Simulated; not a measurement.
# Ge6HFe6, a composed functional: a self-consistent calculation at fixed positions

Program: an electronic-structure code (development build), plane waves with its own PAW datasets. The cell is a known structure type with other elements put in, then strained and with its atoms displaced. It was generated, and needn't be a real material.

## Input

Lengths are in Å, energies in eV and positions fractional. Keys for the starting density, mixing and convergence are left out.

```yaml
crystal:
  lattice:
    - [2.459887, 4.27146, 0.094045]
    - [-2.480908, 4.283596, 0.083657]
    - [0.016537, 0.163309, 7.760015]
  atoms:
    - { symbol: Ge, position: [0.304207, 0.329083, 0.988674] }
    - { symbol: Ge, position: [0.666906, 0.659908, 0.999872] }
    - { symbol: Ge, position: [0.038887, 0.994272, 0.190176] }
    - { symbol: Ge, position: [0.004065, 0.999088, 0.814498] }
    - { symbol: H, position: [0.994508, 0.011276, 0.970705] }
    - { symbol: Fe, position: [0.520156, 0.499542, 0.24043] }
    - { symbol: Fe, position: [0.508758, 0.994028, 0.25848] }
    - { symbol: Fe, position: [0.950318, 0.522228, 0.251435] }
    - { symbol: Fe, position: [0.017232, 0.511851, 0.766272] }
    - { symbol: Fe, position: [0.486657, 6.7e-05, 0.744914] }
    - { symbol: Fe, position: [0.496421, 0.502293, 0.756042] }
    - { symbol: Ge, position: [0.343885, 0.338168, 0.499868] }
    - { symbol: Ge, position: [0.689485, 0.65282, 0.49127] }
kpoints:
  mp_grid: { grid: [4, 4, 3], shift: [0.0, 0.0, 0.0] }
magnetization:
  spin_polarized: false
scf:
  occupations: { method: fermi_dirac }
  lower_state_search: "off"
hamiltonian:
  pseudopotentials: { kind: paw }
  xc: { exchange: rpbe, correlation: lyp }
total_charge: -1
basis:
  ecutwfc: 420
```

## Result

- Free energy: -52711.7631 eV per cell, -4054.7510 eV per atom (its zero depends on the PAW datasets)
- Energy extrapolated to zero smearing: -52711.4837 eV per cell
- Valence electrons: 182
- k-points at the start of the run: 26
- Spin: not polarised

Electrons near each atom are the smooth valence density's integral over a sphere (radii in Å: Ge 1.40, H 0.66, Fe 1.40). The spheres may overlap, only waves up to 11 Å⁻¹ are summed, and the values aren't ionic charges.

| Atom | Electrons |
|---|---|
| Ge 1 | 13.61 |
| Ge 2 | 13.66 |
| Ge 3 | 13.32 |
| Ge 4 | 13.89 |
| H 5 | 1.08 |
| Fe 6 | 16.58 |
| Fe 7 | 16.47 |
| Fe 8 | 16.70 |
| Fe 9 | 16.64 |
| Fe 10 | 16.42 |
| Fe 11 | 16.48 |
| Ge 12 | 13.36 |
| Ge 13 | 13.55 |

Long-wave Fourier components of the smooth valence density, as its integral over the cell times exp(-iG·r), in electrons:

| h k l | d, Å | Re | Im |
|---|---|---|---|
| 0 0 1 | 7.755 | 12.4 | 0.22 |
| 0 1 0 | 4.287 | -27.3 | 3.21 |
| 1 1 0 | 4.275 | -27.1 | -5.72 |
| 1 0 0 | 4.268 | -24.3 | 0.93 |
| 0 0 2 | 3.877 | -48.8 | 6.47 |
| 1 1 1 | 3.812 | 0.36 | -2.81 |
| 0 1 1 | 3.780 | 8.96 | 0.19 |
| 1 0 1 | 3.779 | 19.1 | -2.24 |
| 0 1 -1 | 3.725 | 3.71 | 0.15 |
| 1 0 -1 | 3.701 | 2.78 | -3.66 |
| 1 1 -1 | 3.679 | 16.0 | -3.37 |
| 1 1 2 | 2.934 | -12.5 | -1.34 |
| 1 0 2 | 2.906 | -7.08 | 1.53 |
| 0 1 2 | 2.901 | -10.4 | -6.03 |

This state isn't known to be the ground state.
